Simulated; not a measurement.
# O6Sr2ReDy, LDA +U: a self-consistent calculation at fixed positions

Program: an electronic-structure code (development build), plane waves with its own PAW datasets. The cell matches entry 1534230 of the Crystallography Open Database, at 0.965 times its volume per atom.

## Input

Lengths are in Å, energies in eV and positions fractional. Keys for the starting density, mixing and convergence are left out.

```yaml
crystal:
  lattice:
    - [0.0, 4.05659459, 4.05659459]
    - [4.05659459, 0.0, 4.05659459]
    - [4.05659459, 4.05659459, 0.0]
  atoms:
    - { symbol: O, position: [0.75, 0.25, 0.25], spin: 0.0 }
    - { symbol: O, position: [0.25, 0.75, 0.25], spin: 0.0 }
    - { symbol: O, position: [0.25, 0.75, 0.75], spin: 0.0 }
    - { symbol: O, position: [0.75, 0.25, 0.75], spin: 0.0 }
    - { symbol: O, position: [0.25, 0.25, 0.75], spin: 0.0 }
    - { symbol: O, position: [0.75, 0.75, 0.25], spin: 0.0 }
    - { symbol: Sr, position: [0.25, 0.25, 0.25], spin: 0.0 }
    - { symbol: Sr, position: [0.75, 0.75, 0.75], spin: 0.0 }
    - { symbol: Re, position: [0.0, 0.0, 0.0], spin: 2.0 }
    - { symbol: Dy, position: [0.5, 0.5, 0.5], spin: -5.0 }
kpoints:
  mp_grid: { grid: [4, 4, 4], shift: [0.0, 0.0, 0.0] }
magnetization:
  spin_polarized: true
scf:
  occupations: { method: fermi_dirac, width: 0.0409 }
hamiltonian:
  pseudopotentials: { kind: paw }
  xc: lda
  hubbard:
    projectors: all-electron-ortho-atomic
    sites: [{ species: Re, l: d, u_eff: 1.99 }]
basis:
  ecutwfc: 420
```

## Result

- Free energy: -31226.8836 eV per cell, -3122.6884 eV per atom (its zero depends on the PAW datasets)
- Energy extrapolated to zero smearing: -31226.8732 eV per cell
- Valence electrons: 91
- k-points at the start of the run: 8
- Spin: collinear
- Total spin moment of the cell: about -3.0 μB

Electrons near each atom are the smooth valence density's integral over a sphere (radii in Å: O 0.95, Sr 1.40, Re 1.40, Dy 1.40). The spheres may overlap, only waves up to 11 Å⁻¹ are summed, and the values aren't ionic charges. The spin moments are the program's own, from other spheres that don't overlap.

| Atom | Electrons | Spin moment, μB |
|---|---|---|
| O 1 | 5.72 | 0.00 |
| O 2 | 5.72 | 0.00 |
| O 3 | 5.72 | 0.00 |
| O 4 | 5.72 | 0.00 |
| O 5 | 5.72 | 0.00 |
| O 6 | 5.72 | 0.00 |
| Sr 7 | 8.00 | 0.01 |
| Sr 8 | 8.00 | 0.01 |
| Re 9 | 14.03 | 1.17 |
| Dy 10 | 18.94 | -5.00 |

Eigenvalues of the Hubbard occupation matrices (spin up; spin down):

- Re 9 5d: 0.41 0.41 0.89 0.89 0.89; 0.26 0.26 0.26 0.38 0.38

Long-wave Fourier components of the smooth valence density, as the integral over the cell of the density times exp(-iG·r), in electrons:

| h k l | d, Å | Re | Im |
|---|---|---|---|
| 0 0 1 | 4.684 | -4.77 | 0.00 |
| 0 1 0 | 4.684 | -4.77 | 0.00 |
| 1 0 0 | 4.684 | -4.77 | 0.00 |
| 1 1 1 | 4.684 | -4.77 | 0.00 |
| 0 1 1 | 4.057 | 23.4 | 0.00 |
| 1 0 1 | 4.057 | 23.4 | 0.00 |
| 1 1 0 | 4.057 | 23.4 | 0.00 |
| 0 1 -1 | 2.868 | 19.8 | 0.00 |
| 1 0 -1 | 2.868 | 19.8 | 0.00 |
| 1 1 2 | 2.868 | 19.8 | 0.00 |
| 1 2 1 | 2.868 | 19.8 | 0.00 |
| 1 -1 0 | 2.868 | 19.8 | 0.00 |
| 2 1 1 | 2.868 | 19.8 | 0.00 |
| 0 1 2 | 2.446 | -4.23 | 0.00 |

This state isn't known to be the ground state. An open f shell has many self-consistent states, and a run often ends in a higher one.
